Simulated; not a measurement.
# Cu8Li2S6, r2SCAN: a self-consistent calculation at fixed positions

Program: an electronic-structure code (development build), plane waves with its own PAW datasets. The cell is disordered. It was generated, and needn't be a real material.

## Input

Lengths are in Å, energies in eV and positions fractional. Keys for the starting density, mixing and convergence are left out.

```yaml
crystal:
  lattice:
    - [5.948298, -0.057026, -0.098993]
    - [-0.146818, 6.985276, 0.528694]
    - [-0.147126, 0.707595, 6.142223]
  atoms:
    - { symbol: Cu, position: [0.62288, 0.492092, 0.038211] }
    - { symbol: Cu, position: [0.46078, 0.31263, 0.72204] }
    - { symbol: Cu, position: [0.411931, 0.80707, 0.083678] }
    - { symbol: Cu, position: [0.681555, 0.119482, 0.077116] }
    - { symbol: Li, position: [0.073123, 0.214464, 0.557869] }
    - { symbol: Li, position: [0.76417, 0.931888, 0.484839] }
    - { symbol: S, position: [0.484472, 0.732264, 0.719348] }
    - { symbol: S, position: [0.687773, 0.267607, 0.406627] }
    - { symbol: S, position: [0.141549, 0.862876, 0.631787] }
    - { symbol: S, position: [0.19532, 0.36158, 0.189712] }
    - { symbol: S, position: [0.903679, 0.977036, 0.848497] }
    - { symbol: S, position: [0.859925, 0.416949, 0.744764] }
    - { symbol: Cu, position: [0.093644, 0.622956, 0.38967] }
    - { symbol: Cu, position: [0.030158, 0.644631, 0.96247] }
    - { symbol: Cu, position: [0.359654, 0.050768, 0.349391] }
    - { symbol: Cu, position: [0.638582, 0.598049, 0.42281] }
kpoints:
  mp_grid: { grid: [3, 3, 3], shift: [0.0, 0.5, 0.0] }
magnetization:
  spin_polarized: false
scf:
  occupations: { method: gaussian, width: 0.0508 }
  lower_state_search: "off"
hamiltonian:
  pseudopotentials: { kind: paw }
  xc: r2scan
basis:
  ecutwfc: 500
```

## Result

- Free energy: -58893.0603 eV per cell, -3680.8163 eV per atom (its zero depends on the PAW datasets)
- Energy extrapolated to zero smearing: -58893.0569 eV per cell
- Valence electrons: 194
- k-points at the start of the run: 14
- Spin: not polarised

Electrons near each atom are the smooth valence density's integral over a sphere (radii in Å: Cu 1.40, Li 1.40, S 1.32). The spheres may overlap, only waves up to 11 Å⁻¹ are summed, and the values aren't ionic charges.

| Atom | Electrons |
|---|---|
| Cu 1 | 18.50 |
| Cu 2 | 18.25 |
| Cu 3 | 18.33 |
| Cu 4 | 18.49 |
| Li 5 | 3.17 |
| Li 6 | 3.11 |
| S 7 | 5.38 |
| S 8 | 5.43 |
| S 9 | 5.53 |
| S 10 | 5.27 |
| S 11 | 5.39 |
| S 12 | 5.35 |
| Cu 13 | 18.26 |
| Cu 14 | 18.57 |
| Cu 15 | 18.51 |
| Cu 16 | 18.54 |

Long-wave Fourier components of the smooth valence density, as its integral over the cell times exp(-iG·r), in electrons:

| h k l | d, Å | Re | Im |
|---|---|---|---|
| 0 1 0 | 6.878 | -24.3 | 15.1 |
| 0 0 1 | 6.069 | 14.0 | -23.0 |
| 1 0 0 | 5.942 | -34.9 | 5.17 |
| 0 1 1 | 5.047 | 13.2 | -3.42 |
| 1 -1 0 | 4.552 | -26.0 | -36.9 |
| 1 1 0 | 4.443 | 5.59 | 7.64 |
| 1 0 -1 | 4.324 | -1.87 | 6.17 |
| 0 1 -1 | 4.177 | -12.7 | 12.7 |
| 1 0 1 | 4.171 | -9.05 | 24.6 |
| 1 -1 -1 | 3.941 | -26.3 | -13.1 |
| 1 1 1 | 3.759 | -2.34 | 21.7 |
| 0 2 0 | 3.439 | 5.01 | -36.2 |
| 1 1 -1 | 3.433 | 35.0 | -2.40 |
| 1 -1 1 | 3.401 | -16.6 | 33.2 |

This state isn't known to be the ground state.
